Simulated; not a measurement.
# La3Te3Ga, RPBE: a self-consistent calculation at fixed positions

Program: an electronic-structure code (development build), plane waves with its own PAW datasets. The cell is a known structure type with other elements put in, at an estimated volume. It was generated, and needn't be a real material.

## Input

Lengths are in Å, energies in eV and positions fractional. Keys for the starting density, mixing and convergence are left out.

```yaml
crystal:
  lattice:
    - [6.195597, 0.0, 0.0]
    - [0.0, 6.195597, 0.0]
    - [0.0, 0.0, 6.195597]
  atoms:
    - { symbol: La, position: [0.5, 0.5, 0.0] }
    - { symbol: La, position: [0.0, 0.5, 0.5] }
    - { symbol: La, position: [0.5, 0.0, 0.5] }
    - { symbol: Te, position: [0.5, 0.0, 0.0] }
    - { symbol: Te, position: [0.0, 0.5, 0.0] }
    - { symbol: Te, position: [0.0, 0.0, 0.5] }
    - { symbol: Ga, position: [0.5, 0.5, 0.5] }
kpoints:
  mp_grid: { grid: [3, 3, 3], shift: [0.0, 0.0, 0.0] }
magnetization:
  spin_polarized: false
scf:
  occupations: { method: gaussian, width: 0.2099 }
  lower_state_search: "off"
hamiltonian:
  pseudopotentials: { kind: paw }
  xc: rpbe
basis:
  ecutwfc: 420
```

## Result

- Free energy: -43541.3719 eV per cell, -6220.1960 eV per atom (its zero depends on the PAW datasets)
- Energy extrapolated to zero smearing: -43541.3006 eV per cell
- Valence electrons: 94
- k-points at the start of the run: 4
- Spin: not polarised

Electrons near each atom are the smooth valence density's integral over a sphere (radii in Å: La 1.40, Te 1.40, Ga 1.40). The spheres may overlap, only waves up to 11 Å⁻¹ are summed, and the values aren't ionic charges.

| Atom | Electrons |
|---|---|
| La 1 | 8.26 |
| La 2 | 8.26 |
| La 3 | 8.26 |
| Te 4 | 14.28 |
| Te 5 | 14.28 |
| Te 6 | 14.28 |
| Ga 7 | 12.07 |

Long-wave Fourier components of the smooth valence density, as its integral over the cell times exp(-iG·r), in electrons:

| h k l | d, Å | Re | Im |
|---|---|---|---|
| 0 0 1 | 6.196 | -6.08 | 0.00 |
| 0 1 0 | 6.196 | -6.08 | 0.00 |
| 1 0 0 | 6.196 | -6.08 | 0.00 |
| 0 1 1 | 4.381 | -7.83 | 0.00 |
| 0 1 -1 | 4.381 | -7.83 | 0.00 |
| 1 0 1 | 4.381 | -7.83 | 0.00 |
| 1 0 -1 | 4.381 | -7.83 | 0.00 |
| 1 1 0 | 4.381 | -7.83 | 0.00 |
| 1 -1 0 | 4.381 | -7.83 | 0.00 |
| 1 1 1 | 3.577 | -26.9 | 0.00 |
| 1 1 -1 | 3.577 | -26.9 | 0.00 |
| 1 -1 1 | 3.577 | -26.9 | 0.00 |
| 1 -1 -1 | 3.577 | -26.9 | 0.00 |
| 0 0 2 | 3.098 | 51.0 | 0.00 |

This state isn't known to be the ground state.
